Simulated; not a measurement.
# Cl12Mn4, PBEsol +U: a self-consistent calculation at fixed positions

Program: an electronic-structure code (development build), plane waves with its own PAW datasets. The cell is a known structure type with other elements put in, at an estimated volume. It was generated, and needn't be a real material.

## Input

Lengths are in Å, energies in eV and positions fractional. Keys for the starting density, mixing and convergence are left out.

```yaml
crystal:
  lattice:
    - [10.592564, 0.0, 0.0]
    - [0.0, 5.642784, 0.0]
    - [0.0, 0.0, 6.115636]
  atoms:
    - { symbol: Cl, position: [0.599, 0.25, 0.595] }
    - { symbol: Cl, position: [0.901, 0.25, 0.595] }
    - { symbol: Cl, position: [0.099, 0.75, 0.405] }
    - { symbol: Cl, position: [0.401, 0.75, 0.405] }
    - { symbol: Mn, position: [0.25, 0.01634, 0.2555], spin: 4.5 }
    - { symbol: Mn, position: [0.25, 0.48366, 0.2555], spin: 4.5 }
    - { symbol: Mn, position: [0.75, 0.98366, 0.7445], spin: 4.5 }
    - { symbol: Mn, position: [0.75, 0.51634, 0.7445], spin: 4.5 }
    - { symbol: Cl, position: [0.4079, 0.25, 0.0988] }
    - { symbol: Cl, position: [0.0921, 0.25, 0.0988] }
    - { symbol: Cl, position: [0.9079, 0.75, 0.9012] }
    - { symbol: Cl, position: [0.5921, 0.75, 0.9012] }
    - { symbol: Cl, position: [0.25, 0.25, 0.5688] }
    - { symbol: Cl, position: [0.75, 0.75, 0.4312] }
    - { symbol: Cl, position: [0.25, 0.75, 0.9536] }
    - { symbol: Cl, position: [0.75, 0.25, 0.0464] }
kpoints:
  mp_grid: { grid: [2, 3, 3], shift: [0.5, 0.0, 0.0] }
magnetization:
  spin_polarized: true
scf:
  occupations: { method: gaussian, width: 0.1136 }
hamiltonian:
  pseudopotentials: { kind: paw }
  xc: pbesol
  hubbard:
    projectors: all-electron-ortho-atomic
    sites: [{ species: Mn, l: d, u_eff: 5.71 }]
total_charge: 2
basis:
  ecutwfc: 420
```

## Result

- Free energy: -28215.6297 eV per cell, -1763.4769 eV per atom (its zero depends on the PAW datasets)
- Energy extrapolated to zero smearing: -28215.5901 eV per cell
- Valence electrons: 142
- k-points at the start of the run: 4
- Spin: collinear
- Total spin moment of the cell: about 14.0 μB

Electrons near each atom are the smooth valence density's integral over a sphere (radii in Å: Cl 1.28, Mn 1.40). The spheres may overlap, only waves up to 11 Å⁻¹ are summed, and the values aren't ionic charges. The spin moments are the program's own, from other spheres that don't overlap.

| Atom | Electrons | Spin moment, μB |
|---|---|---|
| Cl 1 | 6.11 | -0.23 |
| Cl 2 | 6.11 | -0.23 |
| Cl 3 | 6.11 | -0.23 |
| Cl 4 | 6.11 | -0.23 |
| Mn 5 | 14.39 | 3.88 |
| Mn 6 | 14.39 | 3.88 |
| Mn 7 | 14.39 | 3.88 |
| Mn 8 | 14.39 | 3.88 |
| Cl 9 | 6.13 | -0.17 |
| Cl 10 | 6.13 | -0.17 |
| Cl 11 | 6.13 | -0.17 |
| Cl 12 | 6.13 | -0.17 |
| Cl 13 | 6.14 | -0.17 |
| Cl 14 | 6.14 | -0.17 |
| Cl 15 | 6.10 | -0.23 |
| Cl 16 | 6.10 | -0.23 |

Long-wave Fourier components of the smooth valence density, as its integral over the cell times exp(-iG·r), in electrons:

| h k l | d, Å | Re | Im |
|---|---|---|---|
| 0 0 1 | 6.116 | -1.59 | 0.00 |
| 1 0 1 | 5.296 | -57.8 | 0.00 |
| 1 0 -1 | 5.296 | 57.8 | 0.00 |
| 2 0 0 | 5.296 | -57.5 | 0.00 |
| 1 1 0 | 4.980 | -4.39 | 0.00 |
| 1 -1 0 | 4.980 | 4.39 | 0.00 |
| 0 1 1 | 4.147 | -4.00 | 0.00 |
| 0 1 -1 | 4.147 | 4.00 | 0.00 |
| 2 0 1 | 4.004 | 2.32 | 0.00 |
| 2 0 -1 | 4.004 | 2.32 | 0.00 |
| 1 1 1 | 3.862 | 0.27 | 0.00 |
| 1 1 -1 | 3.862 | 0.27 | 0.00 |
| 1 -1 1 | 3.862 | -0.27 | 0.00 |
| 1 -1 -1 | 3.862 | -0.27 | 0.00 |

This state isn't known to be the ground state.
